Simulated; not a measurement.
# Ce3Ag3Ge3, r2SCAN: a self-consistent calculation at fixed positions

Program: an electronic-structure code (development build), plane waves with its own PAW datasets. The cell is a known structure type with other elements put in, at an estimated volume. It was generated, and needn't be a real material.

## Input

Lengths are in Å, energies in eV and positions fractional. Keys for the starting density, mixing and convergence are left out.

```yaml
crystal:
  lattice:
    - [7.398028, 0.0, 0.0]
    - [-3.699014, 6.406881, 0.0]
    - [0.0, 0.0, 4.370622]
  atoms:
    - { symbol: Ce, position: [0.5828, 0.0, 0.0] }
    - { symbol: Ce, position: [0.4172, 0.4172, 0.0] }
    - { symbol: Ce, position: [0.0, 0.5828, 0.0] }
    - { symbol: Ag, position: [0.3333, 0.6667, 0.5] }
    - { symbol: Ag, position: [0.6667, 0.3333, 0.5] }
    - { symbol: Ag, position: [0.0, 0.0, 0.0] }
    - { symbol: Ge, position: [0.2459, 0.0, 0.5] }
    - { symbol: Ge, position: [0.7541, 0.7541, 0.5] }
    - { symbol: Ge, position: [0.0, 0.2459, 0.5] }
kpoints:
  mp_grid: { grid: [3, 3, 4], shift: [0.0, 0.0, 0.5] }
magnetization:
  spin_polarized: false
scf:
  occupations: { method: fermi_dirac }
  lower_state_search: standard
hamiltonian:
  pseudopotentials: { kind: paw }
  xc: r2scan
basis:
  ecutwfc: 500
```

## Result

- Free energy: -55492.1622 eV per cell, -6165.7958 eV per atom (its zero depends on the PAW datasets)
- Energy extrapolated to zero smearing: -55491.7904 eV per cell
- Valence electrons: 135
- k-points at the start of the run: 8
- Spin: not polarised

Electrons near each atom are the smooth valence density's integral over a sphere (radii in Å: Ce 1.40, Ag 1.40, Ge 1.40). The spheres may overlap, only waves up to 11 Å⁻¹ are summed, and the values aren't ionic charges.

| Atom | Electrons |
|---|---|
| Ce 1 | 9.26 |
| Ce 2 | 9.26 |
| Ce 3 | 9.26 |
| Ag 4 | 18.23 |
| Ag 5 | 18.23 |
| Ag 6 | 18.13 |
| Ge 7 | 12.86 |
| Ge 8 | 12.86 |
| Ge 9 | 12.86 |

Long-wave Fourier components of the smooth valence density, as its integral over the cell times exp(-iG·r), in electrons:

| h k l | d, Å | Re | Im |
|---|---|---|---|
| 0 1 0 | 6.407 | 6.42 | 0.00 |
| 1 0 0 | 6.407 | 6.42 | 0.00 |
| 1 -1 0 | 6.407 | 6.40 | 0.00 |
| 0 0 1 | 4.371 | -28.2 | 0.00 |
| 1 1 0 | 3.699 | 25.5 | -9.73 |
| 1 -2 0 | 3.699 | 25.5 | -9.73 |
| 2 -1 0 | 3.699 | 25.5 | 9.73 |
| 0 1 1 | 3.611 | 12.8 | 0.00 |
| 0 1 -1 | 3.611 | 12.8 | 0.00 |
| 1 0 1 | 3.611 | 12.8 | 0.00 |
| 1 0 -1 | 3.611 | 12.8 | 0.00 |
| 1 -1 1 | 3.611 | 12.8 | 0.00 |
| 1 -1 -1 | 3.611 | 12.8 | 0.00 |
| 0 2 0 | 3.203 | -0.10 | 0.00 |

This state isn't known to be the ground state.
